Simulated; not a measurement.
# Zn2Th, r2SCAN: a self-consistent calculation at fixed positions

Program: an electronic-structure code (development build), plane waves with its own PAW datasets. The cell matches entry 2310352 of the Crystallography Open Database, at 1.025 times its volume per atom.

## Input

Lengths are in Å, energies in eV and positions fractional. Keys for the starting density, mixing and convergence are left out.

```yaml
crystal:
  lattice:
    - [4.53351719, 0.0, 0.0]
    - [-2.26675859, 3.92614484, 0.0]
    - [0.0, 0.0, 3.74819144]
  atoms:
    - { symbol: Zn, position: [0.3333, 0.6667, 0.5] }
    - { symbol: Zn, position: [0.6666, 0.3333, 0.5] }
    - { symbol: Th, position: [0.0, 0.0, 0.0] }
kpoints:
  mp_grid: { grid: [5, 5, 5], shift: [0.0, 0.0, 0.5] }
magnetization:
  spin_polarized: false
scf:
  occupations: { method: gaussian, width: 0.229 }
  lower_state_search: "off"
hamiltonian:
  pseudopotentials: { kind: paw }
  xc: r2scan
basis:
  ecutwfc: 500
```

## Result

- Free energy: -19896.8191 eV per cell, -6632.2730 eV per atom (its zero depends on the PAW datasets)
- Energy extrapolated to zero smearing: -19896.7741 eV per cell
- Valence electrons: 36
- k-points at the start of the run: 27
- Spin: not polarised

Electrons near each atom are the smooth valence density's integral over a sphere (radii in Å: Zn 1.40, Th 1.40). The spheres may overlap, only waves up to 11 Å⁻¹ are summed, and the values aren't ionic charges.

| Atom | Electrons |
|---|---|
| Zn 1 | 11.37 |
| Zn 2 | 11.37 |
| Th 3 | 8.51 |

Long-wave Fourier components of the smooth valence density, as its integral over the cell times exp(-iG·r), in electrons:

| h k l | d, Å | Re | Im |
|---|---|---|---|
| 0 1 0 | 3.926 | -3.76 | 0.00 |
| 1 -1 0 | 3.926 | -3.77 | 0.00 |
| 1 0 0 | 3.926 | -3.77 | 0.00 |
| 0 0 1 | 3.748 | -13.4 | 0.00 |
| 0 1 1 | 2.711 | 10.9 | 0.00 |
| 0 1 -1 | 2.711 | 10.9 | 0.00 |
| 1 0 1 | 2.711 | 10.9 | 0.00 |
| 1 0 -1 | 2.711 | 10.9 | 0.00 |
| 1 -1 1 | 2.711 | 10.9 | 0.00 |
| 1 -1 -1 | 2.711 | 10.9 | 0.00 |
| 1 -2 0 | 2.267 | 15.8 | 0.00 |
| 1 1 0 | 2.267 | 15.8 | 0.00 |
| 2 -1 0 | 2.267 | 15.8 | 0.01 |
| 0 2 0 | 1.963 | -5.23 | 0.00 |

This state isn't known to be the ground state.
